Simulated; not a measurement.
# F6TlCs3, PBE: a self-consistent calculation at fixed positions

Program: an electronic-structure code (development build), plane waves with its own PAW datasets. The cell is strained, with displaced atoms. It was generated, and needn't be a real material.

## Input

Lengths are in Å, energies in eV and positions fractional. Keys for the starting density, mixing and convergence are left out.

```yaml
crystal:
  lattice:
    - [-0.141173, 6.697782, 0.092837]
    - [6.884639, -0.141173, -0.026646]
    - [3.390648, 3.212402, -4.812703]
  atoms:
    - { symbol: F, position: [0.964822, 0.265978, 0.029933] }
    - { symbol: F, position: [0.30687, 0.01367, 0.007992] }
    - { symbol: F, position: [0.010851, 0.730383, 0.012319] }
    - { symbol: F, position: [0.65129, 0.917379, 0.064435] }
    - { symbol: Tl, position: [0.980715, 0.986463, 0.024482] }
    - { symbol: F, position: [0.19505, 0.193858, 0.598323] }
    - { symbol: F, position: [0.819593, 0.821155, 0.401265] }
    - { symbol: Cs, position: [0.507583, 0.494238, 0.007744] }
    - { symbol: Cs, position: [0.757451, 0.251632, 0.496946] }
    - { symbol: Cs, position: [0.291822, 0.783813, 0.485225] }
kpoints:
  mp_grid: { grid: [3, 3, 4], shift: [0.0, 0.0, 0.0] }
magnetization:
  spin_polarized: false
scf:
  occupations: { method: tetrahedron }
  lower_state_search: "off"
hamiltonian:
  pseudopotentials: { kind: paw }
  xc: pbe
basis:
  ecutwfc: 420
```

## Result

- Free energy: -33309.6512 eV per cell, -3330.9651 eV per atom (its zero depends on the PAW datasets)
- Valence electrons: 82
- k-points at the start of the run: 19
- Spin: not polarised

Electrons near each atom are the smooth valence density's integral over a sphere (radii in Å: F 0.96, Tl 1.40, Cs 1.40). The spheres may overlap, only waves up to 11 Å⁻¹ are summed, and the values aren't ionic charges.

| Atom | Electrons |
|---|---|
| F 1 | 6.76 |
| F 2 | 6.72 |
| F 3 | 6.84 |
| F 4 | 6.76 |
| Tl 5 | 12.46 |
| F 6 | 6.72 |
| F 7 | 6.83 |
| Cs 8 | 6.69 |
| Cs 9 | 6.71 |
| Cs 10 | 6.76 |

Long-wave Fourier components of the smooth valence density, as its integral over the cell times exp(-iG·r), in electrons:

| h k l | d, Å | Re | Im |
|---|---|---|---|
| 0 1 1 | 5.628 | 17.3 | -0.60 |
| 0 1 0 | 5.591 | 21.6 | 2.98 |
| 1 0 0 | 5.577 | 14.7 | 1.60 |
| 1 0 1 | 5.437 | 17.2 | -0.28 |
| 1 -1 0 | 4.899 | 11.3 | 0.36 |
| 0 0 1 | 4.844 | 18.7 | -6.97 |
| 1 1 1 | 4.701 | 9.26 | 0.35 |
| 1 -1 -1 | 3.488 | 1.86 | -0.74 |
| 0 2 1 | 3.440 | 30.1 | 1.28 |
| 1 -1 1 | 3.403 | 6.91 | -1.16 |
| 1 1 0 | 3.398 | 2.60 | -2.49 |
| 1 1 2 | 3.349 | 2.03 | -0.69 |
| 2 0 1 | 3.346 | 33.0 | -2.74 |
| 1 -2 -1 | 2.980 | -4.03 | -0.75 |

This state isn't known to be the ground state.
